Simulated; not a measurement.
# LiS, a composed functional: a self-consistent calculation at fixed positions

Program: an electronic-structure code (development build), plane waves with its own PAW datasets. The cell is a known structure type with other elements put in, then strained and with its atoms displaced. It was generated, and needn't be a real material.

## Input

Lengths are in Å, energies in eV and positions fractional. Keys for the starting density, mixing and convergence are left out.

```yaml
crystal:
  lattice:
    - [3.296305, -0.015304, -0.004916]
    - [-0.015304, 3.242031, 0.007244]
    - [-0.004916, 0.007244, 3.292077]
  atoms:
    - { symbol: Li, position: [0.991314, 0.002137, 0.999139] }
    - { symbol: S, position: [0.487543, 0.470182, 0.511194] }
kpoints:
  mp_grid: { grid: [6, 6, 6], shift: [0.0, 0.5, 0.0] }
magnetization:
  spin_polarized: false
scf:
  occupations: { method: fermi_dirac }
  lower_state_search: "off"
hamiltonian:
  pseudopotentials: { kind: paw }
  xc: { exchange: { rpbe: 0.42, rpw86: 0.58 }, correlation: pbe }
basis:
  ecutwfc: 420
```

## Result

- Free energy: -1118.8187 eV per cell, -559.4094 eV per atom (its zero depends on the PAW datasets)
- Energy extrapolated to zero smearing: -1118.7971 eV per cell
- Valence electrons: 9
- k-points at the start of the run: 108
- Spin: not polarised

Electrons near each atom are the smooth valence density's integral over a sphere (radii in Å: Li 1.40, S 1.32). The spheres may overlap, only waves up to 11 Å⁻¹ are summed, and the values aren't ionic charges.

| Atom | Electrons |
|---|---|
| Li 1 | 2.49 |
| S 2 | 5.06 |

Long-wave Fourier components of the smooth valence density, as its integral over the cell times exp(-iG·r), in electrons:

| h k l | d, Å | Re | Im |
|---|---|---|---|
| 1 0 0 | 3.296 | -1.11 | -0.14 |
| 0 0 1 | 3.292 | -1.11 | 0.23 |
| 0 1 0 | 3.242 | -1.05 | -0.60 |
| 1 0 -1 | 2.333 | 2.98 | 0.28 |
| 1 0 1 | 2.326 | 2.97 | 0.11 |
| 1 -1 0 | 2.322 | 2.99 | -0.04 |
| 0 1 1 | 2.315 | 2.98 | 0.15 |
| 0 1 -1 | 2.305 | 2.91 | 0.31 |
| 1 1 0 | 2.301 | 2.90 | 0.42 |
| 1 -1 -1 | 1.902 | 0.87 | 0.11 |
| 1 -1 1 | 1.893 | 0.90 | 0.21 |
| 1 1 1 | 1.887 | 0.91 | -0.04 |
| 1 1 -1 | 1.885 | 0.94 | -0.13 |
| 2 0 0 | 1.648 | 1.49 | 0.17 |

This state isn't known to be the ground state.
